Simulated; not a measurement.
# F6K2Ir, a composed functional: a self-consistent calculation at fixed positions

Program: an electronic-structure code (development build), plane waves with its own PAW datasets. The cell is strained, with displaced atoms. It was generated, and needn't be a real material.

## Input

Lengths are in Å, energies in eV and positions fractional. Keys for the starting density, mixing and convergence are left out.

```yaml
crystal:
  lattice:
    - [5.911967, -0.066626, 0.026489]
    - [-3.013683, 5.22798, -0.02541]
    - [0.02128, -0.011286, 4.823649]
  atoms:
    - { symbol: F, position: [0.182351, 0.824945, 0.210356] }
    - { symbol: F, position: [0.2068, 0.342785, 0.228309] }
    - { symbol: F, position: [0.671036, 0.823348, 0.249696] }
    - { symbol: F, position: [0.803163, 0.140853, 0.746337] }
    - { symbol: F, position: [0.351455, 0.174579, 0.778905] }
    - { symbol: F, position: [0.84774, 0.667671, 0.759716] }
    - { symbol: K, position: [0.368208, 0.689119, 0.726538] }
    - { symbol: K, position: [0.691904, 0.347895, 0.257473] }
    - { symbol: Ir, position: [0.990793, 0.0045, 0.025737] }
kpoints:
  mp_grid: { grid: [4, 4, 4], shift: [0.0, 0.5, 0.5] }
magnetization:
  spin_polarized: false
scf:
  occupations: { method: fermi_dirac }
  lower_state_search: "off"
hamiltonian:
  pseudopotentials: { kind: paw }
  xc: { exchange: { pbe: 0.13, b88: 0.87 }, correlation: pbe }
basis:
  ecutwfc: 420
```

## Result

- Free energy: -19912.2824 eV per cell, -2212.4758 eV per atom (its zero depends on the PAW datasets)
- Energy extrapolated to zero smearing: -19912.1568 eV per cell
- Valence electrons: 77
- k-points at the start of the run: 32
- Spin: not polarised

Electrons near each atom are the smooth valence density's integral over a sphere (radii in Å: F 0.96, K 1.40, Ir 1.40). The spheres may overlap, only waves up to 11 Å⁻¹ are summed, and the values aren't ionic charges.

| Atom | Electrons |
|---|---|
| F 1 | 6.63 |
| F 2 | 6.65 |
| F 3 | 6.68 |
| F 4 | 6.62 |
| F 5 | 6.62 |
| F 6 | 6.62 |
| K 7 | 7.82 |
| K 8 | 7.81 |
| Ir 9 | 15.65 |

Long-wave Fourier components of the smooth valence density, as the integral over the cell of the density times exp(-iG·r), in electrons:

| h k l | d, Å | Re | Im |
|---|---|---|---|
| 0 1 0 | 5.194 | 13.1 | 1.41 |
| 1 -1 0 | 5.187 | 12.8 | 0.56 |
| 1 0 0 | 5.089 | 9.62 | 1.90 |
| 0 0 1 | 4.824 | 15.6 | -1.93 |
| 1 -1 1 | 3.550 | 12.1 | -4.19 |
| 0 1 -1 | 3.542 | 11.8 | -1.67 |
| 0 1 1 | 3.526 | 11.8 | 0.11 |
| 1 -1 -1 | 3.515 | 11.1 | 1.14 |
| 1 0 1 | 3.510 | 10.1 | -4.59 |
| 1 0 -1 | 3.491 | 13.5 | 1.08 |
| 1 -2 0 | 3.017 | 8.99 | 3.69 |
| 1 1 0 | 2.959 | 8.26 | 1.80 |
| 2 -1 0 | 2.955 | 8.02 | -2.68 |
| 0 2 0 | 2.597 | -10.6 | -0.01 |

This state isn't known to be the ground state.
